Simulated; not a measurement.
# Si7Hf4, r2SCAN: a self-consistent calculation at fixed positions

Program: an electronic-structure code (development build), plane waves with its own PAW datasets. The cell is a crystal's, with a point defect. It was generated, and needn't be a real material.

## Input

Lengths are in Å, energies in eV and positions fractional. Keys for the starting density, mixing and convergence are left out.

```yaml
crystal:
  lattice:
    - [3.670718, -0.077066, 0.009372]
    - [1.988252, -7.209798, -0.00415]
    - [-0.018585, -0.008832, -7.131973]
  atoms:
    - { symbol: Si, position: [0.430866, 0.106771, 0.385673] }
    - { symbol: Si, position: [0.412963, 0.117512, 0.906401] }
    - { symbol: Si, position: [0.553288, 0.864877, 0.123258] }
    - { symbol: Si, position: [0.555393, 0.880796, 0.643924] }
    - { symbol: Hf, position: [0.061343, 0.760452, 0.36925] }
    - { symbol: Hf, position: [0.01398, 0.816781, 0.86589] }
    - { symbol: Hf, position: [0.850917, 0.25604, 0.106022] }
    - { symbol: Hf, position: [0.853053, 0.22382, 0.585901] }
    - { symbol: Si, position: [0.814874, 0.46511, 0.837099] }
    - { symbol: Si, position: [0.268488, 0.526706, 0.121642] }
    - { symbol: Si, position: [0.243255, 0.52649, 0.628131] }
kpoints:
  mp_grid: { grid: [5, 3, 3], shift: [0.0, 0.0, 0.0] }
magnetization:
  spin_polarized: false
scf:
  occupations: { method: fermi_dirac, width: 0.1409 }
  lower_state_search: "off"
hamiltonian:
  pseudopotentials: { kind: paw }
  xc: r2scan
basis:
  ecutwfc: 500
```

## Result

- Free energy: -67405.8348 eV per cell, -6127.8032 eV per atom (its zero depends on the PAW datasets)
- Energy extrapolated to zero smearing: -67405.6985 eV per cell
- Valence electrons: 132
- k-points at the start of the run: 23
- Spin: not polarised

Electrons near each atom are the smooth valence density's integral over a sphere (radii in Å: Si 1.40, Hf 1.40). The spheres may overlap, only waves up to 11 Å⁻¹ are summed, and the values aren't ionic charges.

| Atom | Electrons |
|---|---|
| Si 1 | 3.74 |
| Si 2 | 3.74 |
| Si 3 | 3.72 |
| Si 4 | 3.86 |
| Hf 5 | 24.24 |
| Hf 6 | 24.48 |
| Hf 7 | 24.31 |
| Hf 8 | 24.19 |
| Si 9 | 3.74 |
| Si 10 | 3.54 |
| Si 11 | 3.66 |

Long-wave Fourier components of the smooth valence density, as its integral over the cell times exp(-iG·r), in electrons:

| h k l | d, Å | Re | Im |
|---|---|---|---|
| 0 1 0 | 7.167 | 14.2 | -0.95 |
| 0 0 1 | 7.132 | 0.27 | 0.64 |
| 0 1 1 | 5.062 | -1.06 | 5.44 |
| 0 1 -1 | 5.048 | 1.06 | -6.37 |
| 1 1 0 | 3.590 | 44.2 | 14.4 |
| 0 2 0 | 3.583 | -64.7 | 11.8 |
| 0 0 2 | 3.566 | 9.88 | 0.77 |
| 1 0 0 | 3.518 | 54.5 | 19.7 |
| 1 1 -1 | 3.213 | -0.77 | -3.05 |
| 0 2 1 | 3.205 | -0.38 | 21.4 |
| 1 1 1 | 3.201 | -3.70 | -3.24 |
| 0 2 -1 | 3.198 | 10.3 | 6.44 |
| 0 1 2 | 3.196 | -62.5 | -8.39 |
| 0 1 -2 | 3.189 | 64.9 | -24.7 |

This state isn't known to be the ground state.
